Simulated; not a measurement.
# CrCaF6, r2SCAN: a self-consistent calculation at fixed positions

Program: an electronic-structure code (development build), plane waves with its own PAW datasets. The cell is strained, with displaced atoms. It was generated, and needn't be a real material.

## Input

Lengths are in Å, energies in eV and positions fractional. Keys for the starting density, mixing and convergence are left out.

```yaml
crystal:
  lattice:
    - [2.77782, 4.793001, 0.006155]
    - [-2.764555, 4.785342, 0.020259]
    - [-0.016892, -3.179298, 4.845981]
  atoms:
    - { symbol: Cr, position: [0.980047, 0.012957, 0.991462] }
    - { symbol: Ca, position: [0.520915, 0.488135, 0.509875] }
    - { symbol: F, position: [0.223833, 0.637324, 0.759482] }
    - { symbol: F, position: [0.943724, 0.231351, 0.783336] }
    - { symbol: F, position: [0.624552, 0.916799, 0.748885] }
    - { symbol: F, position: [0.767683, 0.371654, 0.211071] }
    - { symbol: F, position: [0.07631, 0.798698, 0.233334] }
    - { symbol: F, position: [0.38592, 0.050677, 0.220686] }
kpoints:
  mp_grid: { grid: [4, 4, 4], shift: [0.0, 0.0, 0.0] }
magnetization:
  spin_polarized: true
scf:
  occupations: { method: fermi_dirac }
hamiltonian:
  pseudopotentials: { kind: paw }
  xc: r2scan
basis:
  ecutwfc: 500
```

## Result

- Free energy: -10070.3758 eV per cell, -1258.7970 eV per atom (its zero depends on the PAW datasets)
- Energy extrapolated to zero smearing: -10070.3611 eV per cell
- Valence electrons: 66
- k-points at the start of the run: 36
- Spin: collinear
- Total spin moment of the cell: about 2.0 μB

Electrons near each atom are the smooth valence density's integral over a sphere (radii in Å: Cr 1.40, Ca 1.40, F 0.96). The spheres may overlap, only waves up to 11 Å⁻¹ are summed, and the values aren't ionic charges. The spin moments are the program's own, from other spheres that don't overlap.

| Atom | Electrons | Spin moment, μB |
|---|---|---|
| Cr 1 | 13.46 | 1.81 |
| Ca 2 | 8.34 | 0.00 |
| F 3 | 6.68 | -0.03 |
| F 4 | 6.69 | -0.02 |
| F 5 | 6.68 | -0.01 |
| F 6 | 6.69 | 0.00 |
| F 7 | 6.66 | -0.03 |
| F 8 | 6.65 | -0.04 |

Long-wave Fourier components of the smooth valence density, as its integral over the cell times exp(-iG·r), in electrons:

| h k l | d, Å | Re | Im |
|---|---|---|---|
| 0 0 1 | 4.855 | 8.98 | 1.25 |
| 0 1 0 | 4.561 | 9.49 | -0.23 |
| 1 0 0 | 4.559 | 7.82 | 1.87 |
| 1 1 -1 | 4.542 | 8.74 | -0.35 |
| 1 0 -1 | 4.012 | 19.5 | 0.00 |
| 1 1 0 | 4.012 | 20.6 | -1.88 |
| 0 1 -1 | 3.989 | 19.2 | -0.85 |
| 0 1 1 | 2.909 | 12.5 | -3.07 |
| 1 0 1 | 2.899 | 14.0 | 1.64 |
| 1 1 -2 | 2.891 | 12.0 | -0.25 |
| 1 -1 0 | 2.771 | -1.30 | 0.69 |
| 2 1 -1 | 2.770 | -2.89 | 1.72 |
| 1 2 -1 | 2.763 | 1.30 | 1.51 |
| 1 1 1 | 2.495 | 1.39 | -1.68 |

This state isn't known to be the ground state.
